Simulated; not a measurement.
# CrKN2S7, r2SCAN: a self-consistent calculation at fixed positions

Program: an electronic-structure code (development build), plane waves with its own PAW datasets. The cell is a known structure type with other elements put in, then strained and with its atoms displaced. It was generated, and needn't be a real material.

## Input

Lengths are in Å, energies in eV and positions fractional. Keys for the starting density, mixing and convergence are left out.

```yaml
crystal:
  lattice:
    - [4.260865, 4.610334, 0.010494]
    - [3.979842, -4.360689, -0.156214]
    - [0.954142, -0.082936, -6.026086]
  atoms:
    - { symbol: Cr, position: [0.486656, 0.507794, 0.99614] }
    - { symbol: K, position: [0.092687, 0.898751, 0.508045] }
    - { symbol: "N", position: [0.054465, 0.353291, 0.918139] }
    - { symbol: "N", position: [0.646285, 0.949677, 0.085381] }
    - { symbol: S, position: [0.824083, 0.470345, 0.76935] }
    - { symbol: S, position: [0.529481, 0.181388, 0.230645] }
    - { symbol: S, position: [0.518126, 0.852189, 0.827213] }
    - { symbol: S, position: [0.152389, 0.486999, 0.176411] }
    - { symbol: S, position: [0.311468, 0.371746, 0.717575] }
    - { symbol: S, position: [0.634351, 0.683151, 0.286325] }
    - { symbol: S, position: [0.980458, 0.017764, 0.00902] }
kpoints:
  mp_grid: { grid: [3, 3, 3], shift: [0.0, 0.5, 0.5] }
magnetization:
  spin_polarized: false
scf:
  occupations: { method: fermi_dirac }
  lower_state_search: "off"
hamiltonian:
  pseudopotentials: { kind: paw }
  xc: r2scan
basis:
  ecutwfc: 500
```

## Result

- Free energy: -12032.3166 eV per cell, -1093.8470 eV per atom (its zero depends on the PAW datasets)
- Energy extrapolated to zero smearing: -12032.2352 eV per cell
- Valence electrons: 75
- k-points at the start of the run: 14
- Spin: not polarised

Electrons near each atom are the smooth valence density's integral over a sphere (radii in Å: Cr 1.40, K 1.40, N 1.02, S 1.32). The spheres may overlap, only waves up to 11 Å⁻¹ are summed, and the values aren't ionic charges.

| Atom | Electrons |
|---|---|
| Cr 1 | 13.95 |
| K 2 | 7.83 |
| N 3 | 4.76 |
| N 4 | 4.77 |
| S 5 | 5.30 |
| S 6 | 5.37 |
| S 7 | 5.35 |
| S 8 | 5.26 |
| S 9 | 5.31 |
| S 10 | 5.38 |
| S 11 | 5.15 |

Long-wave Fourier components of the smooth valence density, as its integral over the cell times exp(-iG·r), in electrons:

| h k l | d, Å | Re | Im |
|---|---|---|---|
| 1 0 0 | 6.218 | -9.58 | -1.56 |
| 0 0 1 | 6.005 | 20.9 | 0.30 |
| 0 1 0 | 5.817 | -10.0 | 1.45 |
| 1 0 1 | 4.574 | -9.12 | 8.21 |
| 0 1 1 | 4.534 | -9.30 | -9.32 |
| 1 -1 0 | 4.477 | 13.6 | 6.95 |
| 1 0 -1 | 4.104 | -14.3 | -0.13 |
| 1 1 0 | 4.051 | 4.51 | 1.03 |
| 0 1 -1 | 3.895 | -13.3 | -0.43 |
| 1 1 1 | 3.670 | 8.06 | 0.43 |
| 1 -1 -1 | 3.657 | 6.26 | 14.9 |
| 1 -1 1 | 3.525 | 6.32 | 14.7 |
| 1 1 -1 | 3.115 | -4.36 | 0.01 |
| 2 0 0 | 3.109 | 16.0 | -10.3 |

This state isn't known to be the ground state.
